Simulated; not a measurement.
# Pd, r2SCAN: a self-consistent calculation at fixed positions

Program: an electronic-structure code (development build), plane waves with its own PAW datasets. The system is an isolated atom, molecule or cluster in a periodic box.

## Input

Lengths are in Å, energies in eV and positions fractional. Keys for the starting density, mixing and convergence are left out.

```yaml
crystal:
  lattice:
    - [8.373235, 0.0, 0.0]
    - [0.0, 11.837568, 0.0]
    - [0.0, 0.0, 11.734502]
  atoms:
    - { symbol: Pd, position: [0.347161, 0.337165, 0.920791] }
kpoints:
  mp_grid: { grid: [1, 1, 1], shift: [0.0, 0.0, 0.0] }
magnetization:
  spin_polarized: false
scf:
  occupations: { method: fermi_dirac }
  lower_state_search: "off"
hamiltonian:
  pseudopotentials: { kind: paw }
  xc: r2scan
basis:
  ecutwfc: 500
```

## Result

- Free energy: -6981.6553 eV per cell, -6981.6553 eV per atom (its zero depends on the PAW datasets)
- Energy extrapolated to zero smearing: -6981.6437 eV per cell
- Valence electrons: 18
- k-points at the start of the run: 1
- Spin: not polarised

Electrons near each atom are the smooth valence density's integral over a sphere (radii in Å: Pd 1.40). The spheres may overlap, only waves up to 11 Å⁻¹ are summed, and the values aren't ionic charges.

| Atom | Electrons |
|---|---|
| Pd 1 | 17.04 |

Long-wave Fourier components of the smooth valence density, as its integral over the cell times exp(-iG·r), in electrons:

| h k l | d, Å | Re | Im |
|---|---|---|---|
| 0 1 0 | 11.838 | -9.10 | -14.9 |
| 0 0 1 | 11.735 | 15.3 | 8.34 |
| 1 0 0 | 8.373 | -9.72 | -13.9 |
| 0 1 1 | 8.334 | -0.85 | -16.9 |
| 0 1 -1 | 8.334 | -14.7 | -8.50 |
| 1 1 0 | 6.836 | -6.61 | 15.1 |
| 1 -1 0 | 6.836 | 16.4 | -1.03 |
| 1 0 1 | 6.816 | -1.85 | -16.4 |
| 1 0 -1 | 6.816 | -14.7 | -7.35 |
| 0 2 0 | 5.919 | -7.33 | 14.2 |
| 1 1 1 | 5.907 | -12.6 | 9.83 |
| 1 1 -1 | 5.907 | 1.36 | 16.0 |
| 1 -1 1 | 5.907 | 14.5 | 6.75 |
| 1 -1 -1 | 5.907 | 13.6 | -8.51 |

This state isn't known to be the ground state.
